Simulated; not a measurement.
# Co2Fe2, r2SCAN: a self-consistent calculation at fixed positions

Program: an electronic-structure code (development build), plane waves with its own PAW datasets. The cell is strained, with displaced atoms. It was generated, and needn't be a real material.

## Input

Lengths are in Å, energies in eV and positions fractional. Keys for the starting density, mixing and convergence are left out.

```yaml
crystal:
  lattice:
    - [2.861199, -0.066414, -2.860749]
    - [-0.024872, 2.866856, 0.041542]
    - [2.868687, 0.016671, 2.868237]
  atoms:
    - { symbol: Co, position: [0.996797, 0.937142, 0.031719] }
    - { symbol: Co, position: [0.497699, 0.9308, 0.448185] }
    - { symbol: Fe, position: [0.920301, 0.452232, 0.514924] }
    - { symbol: Fe, position: [0.486166, 0.491964, 0.896961] }
kpoints:
  mp_grid: { grid: [5, 6, 5], shift: [0.0, 0.5, 0.5] }
magnetization:
  spin_polarized: false
scf:
  occupations: { method: fermi_dirac }
  lower_state_search: "off"
hamiltonian:
  pseudopotentials: { kind: paw }
  xc: r2scan
basis:
  ecutwfc: 500
```

## Result

- Free energy: -19230.8053 eV per cell, -4807.7013 eV per atom (its zero depends on the PAW datasets)
- Energy extrapolated to zero smearing: -19230.6329 eV per cell
- Valence electrons: 66
- k-points at the start of the run: 75
- Spin: not polarised

Electrons near each atom are the smooth valence density's integral over a sphere (radii in Å: Co 1.39, Fe 1.40). The spheres may overlap, only waves up to 11 Å⁻¹ are summed, and the values aren't ionic charges.

| Atom | Electrons |
|---|---|
| Co 1 | 16.81 |
| Co 2 | 17.07 |
| Fe 3 | 16.03 |
| Fe 4 | 15.98 |

Long-wave Fourier components of the smooth valence density, as the integral over the cell of the density times exp(-iG·r), in electrons:

| h k l | d, Å | Re | Im |
|---|---|---|---|
| 0 0 1 | 4.056 | -2.14 | 1.80 |
| 1 0 0 | 4.044 | -1.57 | 5.28 |
| 0 1 0 | 2.866 | 0.74 | 6.09 |
| 1 0 1 | 2.865 | 5.24 | -10.0 |
| 1 0 -1 | 2.864 | 5.09 | -1.41 |
| 1 -1 0 | 2.375 | 0.38 | -1.13 |
| 0 1 1 | 2.350 | 4.84 | -9.59 |
| 0 1 -1 | 2.332 | -0.86 | 13.9 |
| 1 1 0 | 2.303 | 2.95 | -5.87 |
| 1 -1 -1 | 2.056 | 32.0 | -10.7 |
| 1 -1 1 | 2.044 | 32.9 | 0.10 |
| 0 0 2 | 2.028 | 27.2 | 8.65 |
| 2 0 0 | 2.022 | 32.0 | 9.22 |
| 1 1 1 | 2.009 | 28.5 | 20.1 |

This state isn't known to be the ground state. Spin polarisation was switched off, and a magnetic state may lie much lower.
